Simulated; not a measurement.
# La6In3NDy3, r2SCAN: a self-consistent calculation at fixed positions

Program: an electronic-structure code (development build), plane waves with its own PAW datasets. The cell is a stack of two films. It was generated, and needn't be a real material.

## Input

Lengths are in Å, energies in eV and positions fractional. Keys for the starting density, mixing and convergence are left out.

```yaml
crystal:
  lattice:
    - [5.023467, 0.074737, -0.087628]
    - [0.074737, 4.883902, -0.059636]
    - [-0.284089, -0.19334, 16.298691]
  atoms:
    - { symbol: La, position: [0.250409, 0.844106, 0.076651] }
    - { symbol: La, position: [0.249454, 0.850868, 0.418148] }
    - { symbol: La, position: [0.758649, 0.853935, 0.256055] }
    - { symbol: La, position: [0.752257, 0.839127, 0.588245] }
    - { symbol: La, position: [0.251296, 0.351956, 0.250642] }
    - { symbol: La, position: [0.251659, 0.356037, 0.592591] }
    - { symbol: In, position: [0.763165, 0.352832, 0.08574] }
    - { symbol: In, position: [0.735741, 0.324934, 0.424544] }
    - { symbol: In, position: [0.570519, 0.146236, 0.907725] }
    - { symbol: "N", position: [0.046642, 0.634729, 0.774626] }
    - { symbol: Dy, position: [0.054492, 0.626451, 0.910193] }
    - { symbol: Dy, position: [0.575232, 0.619909, 0.780854] }
    - { symbol: Dy, position: [0.074123, 0.119082, 0.778304] }
kpoints:
  mp_grid: { grid: [4, 4, 2], shift: [0.0, 0.0, 0.5] }
magnetization:
  spin_polarized: false
scf:
  occupations: { method: fermi_dirac }
  lower_state_search: standard
hamiltonian:
  pseudopotentials: { kind: paw }
  xc: r2scan
basis:
  ecutwfc: 500
```

## Result

- Free energy: -86654.2807 eV per cell, -6665.7139 eV per atom (its zero depends on the PAW datasets)
- Energy extrapolated to zero smearing: -86653.6739 eV per cell
- Valence electrons: 170
- k-points at the start of the run: 16
- Spin: not polarised

Electrons near each atom are the smooth valence density's integral over a sphere (radii in Å: La 1.40, In 1.40, N 1.02, Dy 1.40). The spheres may overlap, only waves up to 11 Å⁻¹ are summed, and the values aren't ionic charges.

| Atom | Electrons |
|---|---|
| La 1 | 8.20 |
| La 2 | 8.23 |
| La 3 | 8.26 |
| La 4 | 8.25 |
| La 5 | 8.27 |
| La 6 | 8.26 |
| In 7 | 11.44 |
| In 8 | 11.48 |
| In 9 | 11.54 |
| N 10 | 4.82 |
| Dy 11 | 18.02 |
| Dy 12 | 17.91 |
| Dy 13 | 17.91 |

Long-wave Fourier components of the smooth valence density, as its integral over the cell times exp(-iG·r), in electrons:

| h k l | d, Å | Re | Im |
|---|---|---|---|
| 0 0 1 | 16.288 | 16.7 | 28.7 |
| 0 0 2 | 8.144 | -14.3 | 25.9 |
| 0 0 3 | 5.429 | -22.2 | -11.4 |
| 1 0 0 | 5.019 | 10.6 | 4.15 |
| 0 1 0 | 4.881 | -11.2 | 1.21 |
| 1 0 -1 | 4.844 | 2.02 | -8.67 |
| 1 0 1 | 4.751 | 12.0 | 5.24 |
| 0 1 -1 | 4.706 | 2.03 | 8.69 |
| 0 1 1 | 4.646 | -13.9 | -0.13 |
| 1 0 -2 | 4.340 | -3.07 | -0.19 |
| 0 1 -2 | 4.231 | 2.76 | -1.21 |
| 1 0 2 | 4.209 | -0.51 | 8.95 |
| 0 1 2 | 4.144 | -5.45 | -6.88 |
| 0 0 4 | 4.072 | 0.49 | -13.6 |

This state isn't known to be the ground state.
